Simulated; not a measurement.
# SrTiO3, r2SCAN +U: a self-consistent calculation at fixed positions

Program: an electronic-structure code (development build), plane waves with its own PAW datasets. The cell is strained, with displaced atoms. It was generated, and needn't be a real material.

## Input

Lengths are in Å, energies in eV and positions fractional. Keys for the starting density, mixing and convergence are left out.

```yaml
crystal:
  lattice:
    - [3.871329, -0.005806, -0.027556]
    - [-0.005806, 3.972114, -0.035778]
    - [-0.027556, -0.035778, 3.768622]
  atoms:
    - { symbol: Sr, position: [0.008083, 0.007218, 0.001904] }
    - { symbol: Ti, position: [0.4988, 0.49817, 0.490818] }
    - { symbol: O, position: [0.001947, 0.489112, 0.483725] }
    - { symbol: O, position: [0.500869, 0.993278, 0.496254] }
    - { symbol: O, position: [0.503617, 0.507679, 0.99565] }
kpoints:
  mp_grid: { grid: [5, 5, 5], shift: [0.5, 0.5, 0.5] }
magnetization:
  spin_polarized: true
scf:
  occupations: { method: gaussian, width: 0.039 }
hamiltonian:
  pseudopotentials: { kind: paw }
  xc: r2scan
  hubbard:
    projectors: all-electron-ortho-atomic
    sites: [{ species: Ti, l: d, u: 6.32, j: 0.49 }]
basis:
  ecutwfc: 500
```

## Result

- Free energy: -7769.6992 eV per cell, -1553.9398 eV per atom (its zero depends on the PAW datasets)
- Energy extrapolated to zero smearing: -7769.6992 eV per cell
- Valence electrons: 40
- k-points at the start of the run: 63
- Spin: collinear, with every site's spin moment under 0.01 μB

Electrons near each atom are the smooth valence density's integral over a sphere (radii in Å: Sr 1.40, Ti 1.40, O 0.95). The spheres may overlap, only waves up to 11 Å⁻¹ are summed, and the values aren't ionic charges.

| Atom | Electrons |
|---|---|
| Sr 1 | 8.08 |
| Ti 2 | 12.09 |
| O 3 | 5.84 |
| O 4 | 5.81 |
| O 5 | 5.87 |

Eigenvalues of the Hubbard occupation matrices (spin up; spin down):

- Ti 2 3d: 0.14 0.15 0.16 0.28 0.30; 0.14 0.15 0.16 0.28 0.30

Long-wave Fourier components of the smooth valence density, as its integral over the cell times exp(-iG·r), in electrons:

| h k l | d, Å | Re | Im |
|---|---|---|---|
| 0 1 0 | 3.972 | -7.54 | -0.26 |
| 1 0 0 | 3.871 | -7.52 | -0.29 |
| 0 0 1 | 3.768 | -7.43 | -1.05 |
| 1 -1 0 | 2.776 | 6.48 | 0.63 |
| 1 1 0 | 2.768 | 6.42 | -0.99 |
| 0 1 -1 | 2.759 | 6.41 | -0.35 |
| 1 0 -1 | 2.720 | 6.31 | 0.10 |
| 0 1 1 | 2.708 | 6.20 | 0.75 |
| 1 0 1 | 2.681 | 6.18 | -0.15 |
| 1 1 -1 | 2.256 | 8.33 | -0.51 |
| 1 -1 1 | 2.238 | 8.26 | -0.17 |
| 1 -1 -1 | 2.232 | 8.16 | -0.56 |
| 1 1 1 | 2.206 | 8.01 | -0.11 |
| 0 2 0 | 1.986 | 16.1 | 0.29 |

This state isn't known to be the ground state.
